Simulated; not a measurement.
# Ba2CaTeO6, PBE with spin-orbit coupling: a self-consistent calculation at fixed positions

Program: an electronic-structure code (development build), plane waves with its own PAW datasets. The cell is strained, with displaced atoms. It was generated, and needn't be a real material.

## Input

Lengths are in Å, energies in eV and positions fractional. Keys for the starting density, mixing and convergence are left out.

```yaml
crystal:
  lattice:
    - [0.143886, 4.412793, 4.206926]
    - [4.342315, 0.189791, 4.161021]
    - [4.375237, 4.39981, 0.156869]
  atoms:
    - { symbol: Ba, position: [0.241334, 0.238331, 0.256345] }
    - { symbol: Ba, position: [0.749023, 0.768161, 0.753685] }
    - { symbol: Ca, position: [0.004622, 0.002466, 0.000971] }
    - { symbol: Te, position: [0.513501, 0.505201, 0.49571] }
    - { symbol: O, position: [0.732485, 0.283856, 0.273595] }
    - { symbol: O, position: [0.272905, 0.724107, 0.256326] }
    - { symbol: O, position: [0.256783, 0.735883, 0.739] }
    - { symbol: O, position: [0.722849, 0.29024, 0.73046] }
    - { symbol: O, position: [0.265133, 0.277985, 0.711462] }
    - { symbol: O, position: [0.745459, 0.7464, 0.255055] }
kpoints:
  mp_grid: { grid: [4, 4, 4], shift: [0.0, 0.0, 0.5] }
magnetization:
  noncollinear: true
  spin_orbit: true
scf:
  occupations: { method: fermi_dirac }
hamiltonian:
  pseudopotentials: { kind: paw_fr }
  xc: pbe
basis:
  ecutwfc: 420
```

## Result

- Free energy: -24120.7956 eV per cell, -2412.0796 eV per atom (its zero depends on the PAW datasets)
- Energy extrapolated to zero smearing: -24120.7956 eV per cell
- Valence electrons: 82
- k-points at the start of the run: 32
- Spin: spinor wavefunctions, with every site's spin moment under 0.01 μB

Electrons near each atom are the smooth valence density's integral over a sphere (radii in Å: Ba 1.40, Ca 1.40, Te 1.40, O 0.95). The spheres may overlap, only waves up to 11 Å⁻¹ are summed, and the values aren't ionic charges.

| Atom | Electrons |
|---|---|
| Ba 1 | 7.36 |
| Ba 2 | 7.35 |
| Ca 3 | 8.83 |
| Te 4 | 15.07 |
| O 5 | 5.74 |
| O 6 | 5.65 |
| O 7 | 5.67 |
| O 8 | 5.72 |
| O 9 | 5.71 |
| O 10 | 5.73 |

Long-wave Fourier components of the smooth valence density, as its integral over the cell times exp(-iG·r), in electrons:

| h k l | d, Å | Re | Im |
|---|---|---|---|
| 1 1 1 | 5.074 | -8.79 | 0.85 |
| 1 0 0 | 4.854 | -7.56 | 0.73 |
| 0 0 1 | 4.825 | -8.33 | -0.52 |
| 0 1 0 | 4.784 | -8.46 | 0.57 |
| 1 0 1 | 4.305 | 18.4 | -0.79 |
| 0 1 1 | 4.283 | 18.6 | 1.69 |
| 1 1 0 | 4.101 | 18.2 | -1.23 |
| 1 1 2 | 3.099 | 13.5 | 0.09 |
| 2 1 1 | 3.042 | 12.7 | -2.19 |
| 1 2 1 | 3.000 | 12.8 | -0.24 |
| 1 -1 0 | 2.977 | 13.2 | -1.16 |
| 1 0 -1 | 2.926 | 12.4 | -0.41 |
| 0 1 -1 | 2.901 | 12.7 | 1.60 |
| 2 1 2 | 2.655 | -1.56 | 1.06 |

This state isn't known to be the ground state.
